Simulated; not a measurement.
# Na4F24P4, a composed functional: a self-consistent calculation at fixed positions

Program: an electronic-structure code (development build), plane waves with its own PAW datasets. The cell is disordered. It was generated, and needn't be a real material.

## Input

Lengths are in Å, energies in eV and positions fractional. Keys for the starting density, mixing and convergence are left out.

```yaml
crystal:
  lattice:
    - [6.873179, -0.625654, 0.511634]
    - [1.755619, 9.387331, -0.097768]
    - [0.074976, -0.864853, 7.583332]
  atoms:
    - { symbol: Na, position: [0.524785, 0.198556, 0.843705] }
    - { symbol: Na, position: [0.243077, 0.869864, 0.570077] }
    - { symbol: Na, position: [0.919815, 0.577297, 0.503414] }
    - { symbol: Na, position: [0.170568, 0.252584, 0.222509] }
    - { symbol: F, position: [0.347366, 0.934652, 0.212195] }
    - { symbol: F, position: [0.265575, 0.588671, 0.259572] }
    - { symbol: F, position: [0.582302, 0.760223, 0.237338] }
    - { symbol: F, position: [0.38812, 0.740698, 0.046855] }
    - { symbol: F, position: [0.769459, 0.362236, 0.190334] }
    - { symbol: F, position: [0.922684, 0.667974, 0.125109] }
    - { symbol: F, position: [0.942719, 0.228686, 0.813929] }
    - { symbol: F, position: [0.595735, 0.554638, 0.291722] }
    - { symbol: F, position: [0.652835, 0.021217, 0.422688] }
    - { symbol: F, position: [0.559096, 0.704559, 0.699542] }
    - { symbol: F, position: [0.509891, 0.898881, 0.842632] }
    - { symbol: F, position: [0.862559, 0.835808, 0.31991] }
    - { symbol: F, position: [0.849963, 0.011959, 0.654924] }
    - { symbol: F, position: [0.03502, 0.426942, 0.810747] }
    - { symbol: F, position: [0.629481, 0.442644, 0.691364] }
    - { symbol: F, position: [0.383079, 0.572046, 0.809758] }
    - { symbol: F, position: [0.585842, 0.216444, 0.271124] }
    - { symbol: F, position: [0.991452, 0.01833, 0.352573] }
    - { symbol: F, position: [0.137707, 0.692986, 0.932418] }
    - { symbol: F, position: [0.176704, 0.003159, 0.938402] }
    - { symbol: F, position: [0.694805, 0.852133, 0.559927] }
    - { symbol: F, position: [0.401741, 0.155446, 0.490868] }
    - { symbol: F, position: [0.097599, 0.868369, 0.120109] }
    - { symbol: F, position: [0.156993, 0.501863, 0.034289] }
    - { symbol: P, position: [0.376979, 0.462776, 0.503563] }
    - { symbol: P, position: [0.839126, 0.0504, 0.081468] }
    - { symbol: P, position: [0.667793, 0.55904, 0.978189] }
    - { symbol: P, position: [0.805767, 0.23786, 0.502566] }
kpoints:
  mp_grid: { grid: [3, 2, 3], shift: [0.0, 0.0, 0.5] }
magnetization:
  spin_polarized: false
scf:
  occupations: { method: fermi_dirac, width: 0.0342 }
  lower_state_search: "off"
hamiltonian:
  pseudopotentials: { kind: paw }
  xc: { exchange: r2scan, correlation: pbe }
basis:
  ecutwfc: 500
```

## Result

- Free energy: -28357.2131 eV per cell, -886.1629 eV per atom (its zero depends on the PAW datasets)
- Energy extrapolated to zero smearing: -28357.1552 eV per cell
- Valence electrons: 224
- k-points at the start of the run: 10
- Spin: not polarised

Electrons near each atom are the smooth valence density's integral over a sphere (radii in Å: Na 1.40, F 0.96, P 1.39). The spheres may overlap, only waves up to 11 Å⁻¹ are summed, and the values aren't ionic charges.

| Atom | Electrons |
|---|---|
| Na 1 | 8.04 |
| Na 2 | 8.02 |
| Na 3 | 8.05 |
| Na 4 | 8.06 |
| F 5 | 6.45 |
| F 6 | 6.51 |
| F 7 | 6.45 |
| F 8 | 6.40 |
| F 9 | 6.57 |
| F 10 | 6.46 |
| F 11 | 6.52 |
| F 12 | 6.53 |
| F 13 | 6.47 |
| F 14 | 6.48 |
| F 15 | 6.48 |
| F 16 | 6.43 |
| F 17 | 6.52 |
| F 18 | 6.49 |
| F 19 | 6.62 |
| F 20 | 6.52 |
| F 21 | 6.58 |
| F 22 | 6.53 |
| F 23 | 6.42 |
| F 24 | 6.53 |
| F 25 | 6.41 |
| F 26 | 6.54 |
| F 27 | 6.42 |
| F 28 | 6.45 |
| P 29 | 3.43 |
| P 30 | 3.26 |
| P 31 | 3.22 |
| P 32 | 3.39 |

Long-wave Fourier components of the smooth valence density, as its integral over the cell times exp(-iG·r), in electrons:

| h k l | d, Å | Re | Im |
|---|---|---|---|
| 0 1 0 | 9.429 | 4.90 | 21.2 |
| 0 0 1 | 7.535 | 3.48 | -15.7 |
| 1 0 0 | 6.852 | -7.75 | 3.38 |
| 0 1 -1 | 6.298 | -21.5 | 12.6 |
| 1 1 0 | 5.843 | 11.4 | -3.54 |
| 0 1 1 | 5.547 | -7.53 | 1.79 |
| 1 0 1 | 5.360 | 9.76 | -35.6 |
| 1 -1 0 | 5.285 | -9.90 | 5.95 |
| 1 0 -1 | 4.822 | 11.5 | -19.7 |
| 0 2 0 | 4.715 | 5.67 | -3.86 |
| 1 -1 1 | 4.679 | -30.3 | -7.21 |
| 1 1 1 | 4.640 | 16.6 | -7.11 |
| 1 1 -1 | 4.596 | 3.45 | -11.3 |
| 0 2 -1 | 4.252 | -9.95 | -10.8 |

This state isn't known to be the ground state.
